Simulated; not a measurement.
# Cl10Bi4Ag2, PBEsol: a self-consistent calculation at fixed positions

Program: an electronic-structure code (development build), plane waves with its own PAW datasets. The cell is a known structure type with other elements put in, at an estimated volume. It was generated, and needn't be a real material.

## Input

Lengths are in Å, energies in eV and positions fractional. Keys for the starting density, mixing and convergence are left out.

```yaml
crystal:
  lattice:
    - [0.0, 6.723774, 0.0]
    - [7.958801, -3.361887, 0.0]
    - [0.789321, 0.0, -7.568359]
  atoms:
    - { symbol: Cl, position: [0.47157, 0.1752, 0.5796] }
    - { symbol: Cl, position: [0.29637, 0.8248, 0.9204] }
    - { symbol: Cl, position: [0.52843, 0.8248, 0.4204] }
    - { symbol: Cl, position: [0.70363, 0.1752, 0.0796] }
    - { symbol: Bi, position: [0.33551, 0.20716, 0.93609] }
    - { symbol: Bi, position: [0.12835, 0.79284, 0.56391] }
    - { symbol: Bi, position: [0.66449, 0.79284, 0.06391] }
    - { symbol: Bi, position: [0.87165, 0.20716, 0.43609] }
    - { symbol: Ag, position: [0.5, 0.5, 0.5] }
    - { symbol: Ag, position: [0.0, 0.5, 0.0] }
    - { symbol: Cl, position: [0.13548, 0.4411, 0.68109] }
    - { symbol: Cl, position: [0.69438, 0.5589, 0.81891] }
    - { symbol: Cl, position: [0.86452, 0.5589, 0.31891] }
    - { symbol: Cl, position: [0.30562, 0.4411, 0.18109] }
    - { symbol: Cl, position: [0.075, 0.0, 0.25] }
    - { symbol: Cl, position: [0.925, 0.0, 0.75] }
kpoints:
  mp_grid: { grid: [3, 3, 3], shift: [0.0, 0.0, 0.5] }
magnetization:
  spin_polarized: false
scf:
  occupations: { method: gaussian, width: 0.1334 }
  lower_state_search: "off"
hamiltonian:
  pseudopotentials: { kind: paw }
  xc: pbesol
basis:
  ecutwfc: 420
```

## Result

- Free energy: -74628.5712 eV per cell, -4664.2857 eV per atom (its zero depends on the PAW datasets)
- Energy extrapolated to zero smearing: -74628.5159 eV per cell
- Valence electrons: 168
- k-points at the start of the run: 10
- Spin: not polarised

Electrons near each atom are the smooth valence density's integral over a sphere (radii in Å: Cl 1.28, Bi 1.40, Ag 1.40). The spheres may overlap, only waves up to 11 Å⁻¹ are summed, and the values aren't ionic charges.

| Atom | Electrons |
|---|---|
| Cl 1 | 6.14 |
| Cl 2 | 6.14 |
| Cl 3 | 6.14 |
| Cl 4 | 6.14 |
| Bi 5 | 12.53 |
| Bi 6 | 12.53 |
| Bi 7 | 12.53 |
| Bi 8 | 12.53 |
| Ag 9 | 17.91 |
| Ag 10 | 17.91 |
| Cl 11 | 6.14 |
| Cl 12 | 6.14 |
| Cl 13 | 6.14 |
| Cl 14 | 6.14 |
| Cl 15 | 6.12 |
| Cl 16 | 6.12 |

Long-wave Fourier components of the smooth valence density, as its integral over the cell times exp(-iG·r), in electrons:

| h k l | d, Å | Re | Im |
|---|---|---|---|
| 0 1 0 | 7.916 | -20.8 | 0.00 |
| 1 0 0 | 6.189 | 3.71 | 0.00 |
| 1 -1 0 | 6.189 | 3.71 | 0.00 |
| 1 0 1 | 4.889 | 22.2 | 0.00 |
| 1 -1 -1 | 4.889 | -22.2 | 0.00 |
| 1 0 -1 | 4.699 | -3.38 | 0.00 |
| 1 -1 1 | 4.699 | 3.38 | 0.00 |
| 1 1 0 | 4.151 | -0.71 | 0.00 |
| 1 -2 0 | 4.151 | -0.71 | 0.00 |
| 0 2 0 | 3.958 | 7.90 | 0.00 |
| 0 0 2 | 3.784 | 44.6 | 0.00 |
| 1 1 1 | 3.772 | -53.3 | 0.00 |
| 1 -2 -1 | 3.772 | 53.3 | 0.00 |
| 0 1 2 | 3.561 | -7.51 | 0.00 |

This state isn't known to be the ground state.
